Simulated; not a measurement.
# PdRb2OsCl5, r2SCAN: a self-consistent calculation at fixed positions

Program: an electronic-structure code (development build), plane waves with its own PAW datasets. The cell is a crystal's, with a point defect. It was generated, and needn't be a real material.

## Input

Lengths are in Å, energies in eV and positions fractional. Keys for the starting density, mixing and convergence are left out.

```yaml
crystal:
  lattice:
    - [-0.003878, 4.917605, 4.928648]
    - [4.901688, 0.003189, 4.92158]
    - [4.907182, 4.916031, -0.002305]
  atoms:
    - { symbol: Pd, position: [0.974957, 0.994985, 0.029703] }
    - { symbol: Rb, position: [0.271106, 0.249302, 0.227821] }
    - { symbol: Rb, position: [0.752557, 0.763382, 0.768613] }
    - { symbol: Os, position: [0.779328, 0.251724, 0.224099] }
    - { symbol: Cl, position: [0.277565, 0.741389, 0.223654] }
    - { symbol: Cl, position: [0.225295, 0.781176, 0.748436] }
    - { symbol: Cl, position: [0.785295, 0.234554, 0.754195] }
    - { symbol: Cl, position: [0.261502, 0.234398, 0.743333] }
    - { symbol: Cl, position: [0.78189, 0.734467, 0.237249] }
kpoints:
  mp_grid: { grid: [3, 3, 3], shift: [0.5, 0.0, 0.5] }
magnetization:
  spin_polarized: false
scf:
  occupations: { method: gaussian, width: 0.104 }
  lower_state_search: "off"
hamiltonian:
  pseudopotentials: { kind: paw }
  xc: r2scan
total_charge: 1
basis:
  ecutwfc: 500
```

## Result

- Free energy: -30364.3240 eV per cell, -3373.8138 eV per atom (its zero depends on the PAW datasets)
- Energy extrapolated to zero smearing: -30364.2873 eV per cell
- Valence electrons: 86
- k-points at the start of the run: 14
- Spin: not polarised

Electrons near each atom are the smooth valence density's integral over a sphere (radii in Å: Pd 1.40, Rb 1.40, Os 1.40, Cl 1.28). The spheres may overlap, only waves up to 11 Å⁻¹ are summed, and the values aren't ionic charges.

| Atom | Electrons |
|---|---|
| Pd 1 | 17.55 |
| Rb 2 | 7.45 |
| Rb 3 | 7.45 |
| Os 4 | 14.39 |
| Cl 5 | 6.10 |
| Cl 6 | 6.14 |
| Cl 7 | 6.15 |
| Cl 8 | 6.07 |
| Cl 9 | 6.19 |

Long-wave Fourier components of the smooth valence density, as its integral over the cell times exp(-iG·r), in electrons:

| h k l | d, Å | Re | Im |
|---|---|---|---|
| 1 0 0 | 5.681 | 18.9 | 9.48 |
| 0 0 1 | 5.679 | 20.5 | -9.95 |
| 1 1 1 | 5.675 | 15.5 | -7.29 |
| 0 1 0 | 5.670 | 17.4 | -7.02 |
| 1 1 0 | 4.926 | 19.4 | 0.75 |
| 1 0 1 | 4.915 | 20.0 | 1.58 |
| 0 1 1 | 4.906 | 5.54 | 0.20 |
| 2 1 1 | 3.481 | 20.0 | 1.63 |
| 1 0 -1 | 3.480 | 7.46 | 6.06 |
| 0 1 -1 | 3.478 | 19.7 | -0.71 |
| 1 2 1 | 3.473 | 7.88 | -0.59 |
| 1 1 2 | 3.473 | 7.60 | -4.12 |
| 1 -1 0 | 3.472 | 8.23 | 2.18 |
| 2 1 0 | 2.971 | 14.3 | 8.75 |

This state isn't known to be the ground state.
